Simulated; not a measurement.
# Cu4Sn5Sm2Ge, r2SCAN: a self-consistent calculation at fixed positions

Program: an electronic-structure code (development build), plane waves with its own PAW datasets. The cell is a crystal's, with a point defect. It was generated, and needn't be a real material.

## Input

Lengths are in Å, energies in eV and positions fractional. Keys for the starting density, mixing and convergence are left out.

```yaml
crystal:
  lattice:
    - [-0.047052, 4.663071, 0.018685]
    - [4.683533, -0.047052, 0.001857]
    - [2.312986, 2.255144, -13.199568]
  atoms:
    - { symbol: Cu, position: [0.434565, 0.429262, 0.120022] }
    - { symbol: Sn, position: [0.160684, 0.120232, 0.703129] }
    - { symbol: Cu, position: [0.511797, 0.500517, 0.92604] }
    - { symbol: Sm, position: [0.676277, 0.68567, 0.637813] }
    - { symbol: Sm, position: [0.985041, 0.0084, 0.995237] }
    - { symbol: Sn, position: [0.313911, 0.743881, 0.420429] }
    - { symbol: Sn, position: [0.808253, 0.291832, 0.43156] }
    - { symbol: Sn, position: [0.400658, 0.879344, 0.202267] }
    - { symbol: Sn, position: [0.903068, 0.383456, 0.187309] }
    - { symbol: Cu, position: [0.071765, 0.600553, 0.812919] }
    - { symbol: Cu, position: [0.598866, 0.040412, 0.804864] }
    - { symbol: Ge, position: [0.811574, 0.900673, 0.334098] }
kpoints:
  mp_grid: { grid: [4, 4, 2], shift: [0.5, 0.5, 0.0] }
magnetization:
  spin_polarized: false
scf:
  occupations: { method: fermi_dirac }
  lower_state_search: standard
hamiltonian:
  pseudopotentials: { kind: paw }
  xc: r2scan
basis:
  ecutwfc: 500
```

## Result

- Free energy: -77526.2790 eV per cell, -6460.5232 eV per atom (its zero depends on the PAW datasets)
- Energy extrapolated to zero smearing: -77526.0665 eV per cell
- Valence electrons: 192
- k-points at the start of the run: 16
- Spin: not polarised

Electrons near each atom are the smooth valence density's integral over a sphere (radii in Å: Cu 1.40, Sn 1.40, Sm 1.40, Ge 1.40). The spheres may overlap, only waves up to 11 Å⁻¹ are summed, and the values aren't ionic charges.

| Atom | Electrons |
|---|---|
| Cu 1 | 18.75 |
| Sn 2 | 12.31 |
| Cu 3 | 18.26 |
| Sm 4 | 13.61 |
| Sm 5 | 13.55 |
| Sn 6 | 12.35 |
| Sn 7 | 12.31 |
| Sn 8 | 12.33 |
| Sn 9 | 12.37 |
| Cu 10 | 18.34 |
| Cu 11 | 18.35 |
| Ge 12 | 13.25 |

Long-wave Fourier components of the smooth valence density, as its integral over the cell times exp(-iG·r), in electrons:

| h k l | d, Å | Re | Im |
|---|---|---|---|
| 0 0 1 | 13.210 | 23.5 | 6.25 |
| 0 0 2 | 6.605 | -23.8 | 16.2 |
| 0 1 0 | 4.612 | -8.27 | 8.63 |
| 0 1 1 | 4.610 | -20.2 | -9.12 |
| 1 0 0 | 4.598 | -14.4 | 10.2 |
| 1 0 1 | 4.585 | -11.3 | -8.89 |
| 0 0 3 | 4.403 | -18.1 | -21.3 |
| 0 1 -1 | 4.136 | -12.0 | -14.7 |
| 1 0 -1 | 4.134 | -14.4 | -13.9 |
| 0 1 2 | 4.133 | -28.3 | 4.31 |
| 1 0 2 | 4.107 | -15.7 | 9.66 |
| 1 0 -2 | 3.510 | 6.18 | -6.73 |
| 0 1 -2 | 3.506 | -2.29 | -14.6 |
| 0 1 3 | 3.503 | 13.6 | 1.40 |

This state isn't known to be the ground state.
